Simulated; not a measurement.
# O6Nd2Al2, PBE: a self-consistent calculation at fixed positions

Program: an electronic-structure code (development build), plane waves with its own PAW datasets. The cell matches entry 1521178 of the Crystallography Open Database, at 0.990 times its volume per atom.

## Input

Lengths are in Å, energies in eV and positions fractional. Keys for the starting density, mixing and convergence are left out.

```yaml
crystal:
  lattice:
    - [2.66040689, 1.53599121, 4.31709331]
    - [-2.66040689, 1.53599121, 4.31709331]
    - [0.0, -3.07197245, 4.31709331]
  atoms:
    - { symbol: O, position: [0.7943, 0.7057, 0.25] }
    - { symbol: O, position: [0.25, 0.7943, 0.7057] }
    - { symbol: O, position: [0.7057, 0.25, 0.7943] }
    - { symbol: O, position: [0.2057, 0.2943, 0.75] }
    - { symbol: O, position: [0.75, 0.2057, 0.2943] }
    - { symbol: O, position: [0.2943, 0.75, 0.2057] }
    - { symbol: Nd, position: [0.25, 0.25, 0.25] }
    - { symbol: Nd, position: [0.75, 0.75, 0.75] }
    - { symbol: Al, position: [0.0, 0.0, 0.0] }
    - { symbol: Al, position: [0.5, 0.5, 0.5] }
kpoints:
  mp_grid: { grid: [4, 4, 4], shift: [0.0, 0.0, 0.0] }
magnetization:
  spin_polarized: true
scf:
  occupations: { method: gaussian, width: 0.0717 }
hamiltonian:
  pseudopotentials: { kind: paw }
  xc: pbe
basis:
  ecutwfc: 420
```

## Result

- Free energy: -19158.6477 eV per cell, -1915.8648 eV per atom (its zero depends on the PAW datasets)
- Energy extrapolated to zero smearing: -19158.6477 eV per cell
- Valence electrons: 70
- k-points at the start of the run: 36 (the crystal's symmetry wasn't imposed)
- Spin: collinear
- Total spin moment of the cell: about 6.0 μB

Electrons near each atom are the smooth valence density's integral over a sphere (radii in Å: O 0.95, Nd 1.40, Al 1.40). The spheres may overlap, only waves up to 11 Å⁻¹ are summed, and the values aren't ionic charges. The spin moments are the program's own, from other spheres that don't overlap.

| Atom | Electrons | Spin moment, μB |
|---|---|---|
| O 1 | 5.81 | -0.02 |
| O 2 | 5.81 | -0.02 |
| O 3 | 5.81 | -0.02 |
| O 4 | 5.81 | -0.02 |
| O 5 | 5.81 | -0.02 |
| O 6 | 5.81 | -0.02 |
| Nd 7 | 11.51 | 2.92 |
| Nd 8 | 11.51 | 2.92 |
| Al 9 | 4.08 | 0.00 |
| Al 10 | 4.08 | 0.00 |

Long-wave Fourier components of the smooth valence density, as its integral over the cell times exp(-iG·r), in electrons:

| h k l | d, Å | Re | Im |
|---|---|---|---|
| 1 1 0 | 3.754 | -5.32 | 0.00 |
| 1 0 1 | 3.754 | -5.32 | 0.00 |
| 0 1 1 | 3.754 | -5.32 | 0.00 |
| 1 0 -1 | 2.660 | 2.65 | 0.00 |
| 0 1 -1 | 2.660 | 2.66 | 0.00 |
| 1 -1 0 | 2.660 | 2.65 | 0.00 |
| 2 1 1 | 2.649 | 3.89 | 0.00 |
| 1 2 1 | 2.649 | 3.88 | 0.00 |
| 1 1 2 | 2.649 | 3.88 | 0.00 |
| 2 1 0 | 2.265 | -7.77 | 0.00 |
| 1 2 0 | 2.265 | 7.77 | 0.00 |
| 0 1 2 | 2.265 | 7.78 | 0.00 |
| 1 0 2 | 2.265 | -7.77 | 0.00 |
| 2 0 1 | 2.265 | 7.77 | 0.00 |

This state isn't known to be the ground state. An open f shell has many self-consistent states, and a run often ends in a higher one.
